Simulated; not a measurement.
# K2Se4Nb2, r2SCAN with spin-orbit coupling: a self-consistent calculation at fixed positions

Program: an electronic-structure code (development build), plane waves with its own PAW datasets. The cell matches entry 1538427 of the Crystallography Open Database, at 1.038 times its volume per atom.

## Input

Lengths are in Å, energies in eV and positions fractional. Keys for the starting density, mixing and convergence are left out.

```yaml
crystal:
  lattice:
    - [3.523932, 0.0, 0.0]
    - [-1.761966, 3.051816, 0.0]
    - [0.0, 0.0, 17.255115]
  atoms:
    - { symbol: K, position: [0.0, 0.0, 0.0] }
    - { symbol: K, position: [0.0, 0.0, 0.5] }
    - { symbol: Se, position: [0.3333, 0.6667, 0.152] }
    - { symbol: Se, position: [0.6666, 0.3333, 0.652] }
    - { symbol: Se, position: [0.3333, 0.6667, 0.348] }
    - { symbol: Se, position: [0.6667, 0.3334, 0.848] }
    - { symbol: Nb, position: [0.0, 0.0, 0.25], spin: 1, spin_axis: [0.0, 0.0, 1.0] }
    - { symbol: Nb, position: [0.0, 0.0, 0.75], spin: 1, spin_axis: [0.0, 0.0, 1.0] }
kpoints:
  mp_grid: { grid: [6, 6, 1], shift: [0.0, 0.0, 0.0] }
magnetization:
  noncollinear: true
  spin_orbit: true
scf:
  occupations: { method: fermi_dirac }
hamiltonian:
  pseudopotentials: { kind: paw_fr }
  xc: r2scan
basis:
  ecutwfc: 500
```

## Result

- Free energy: -34108.9893 eV per cell, -4263.6237 eV per atom (its zero depends on the PAW datasets)
- Energy extrapolated to zero smearing: -34108.9857 eV per cell
- Valence electrons: 108
- k-points at the start of the run: 21
- Spin: spinor wavefunctions, with every site's spin moment under 0.01 μB

Electrons near each atom are the smooth valence density's integral over a sphere (radii in Å: K 1.40, Se 1.40, Nb 1.40). The spheres may overlap, only waves up to 11 Å⁻¹ are summed, and the values aren't ionic charges.

| Atom | Electrons |
|---|---|
| K 1 | 7.88 |
| K 2 | 7.88 |
| Se 3 | 15.21 |
| Se 4 | 15.21 |
| Se 5 | 15.21 |
| Se 6 | 15.21 |
| Nb 7 | 11.27 |
| Nb 8 | 11.27 |

Long-wave Fourier components of the smooth valence density, as its integral over the cell times exp(-iG·r), in electrons:

| h k l | d, Å | Re | Im |
|---|---|---|---|
| 0 0 2 | 8.628 | -27.8 | 0.00 |
| 0 0 4 | 4.314 | -9.97 | 0.00 |
| 1 0 0 | 3.052 | 1.90 | 0.00 |
| 0 1 0 | 3.052 | 1.90 | 0.00 |
| 1 -1 0 | 3.052 | 1.89 | -0.01 |
| 0 1 1 | 3.005 | 30.9 | 0.00 |
| 0 1 -1 | 3.005 | -30.9 | 0.01 |
| 1 0 1 | 3.005 | -30.9 | 0.00 |
| 1 0 -1 | 3.005 | 30.9 | 0.01 |
| 1 -1 1 | 3.005 | 30.9 | 0.01 |
| 1 -1 -1 | 3.005 | -30.9 | -0.01 |
| 1 0 2 | 2.877 | 3.97 | 0.01 |
| 1 0 -2 | 2.877 | 3.97 | 0.00 |
| 0 1 2 | 2.877 | 3.97 | -0.01 |

This state isn't known to be the ground state.
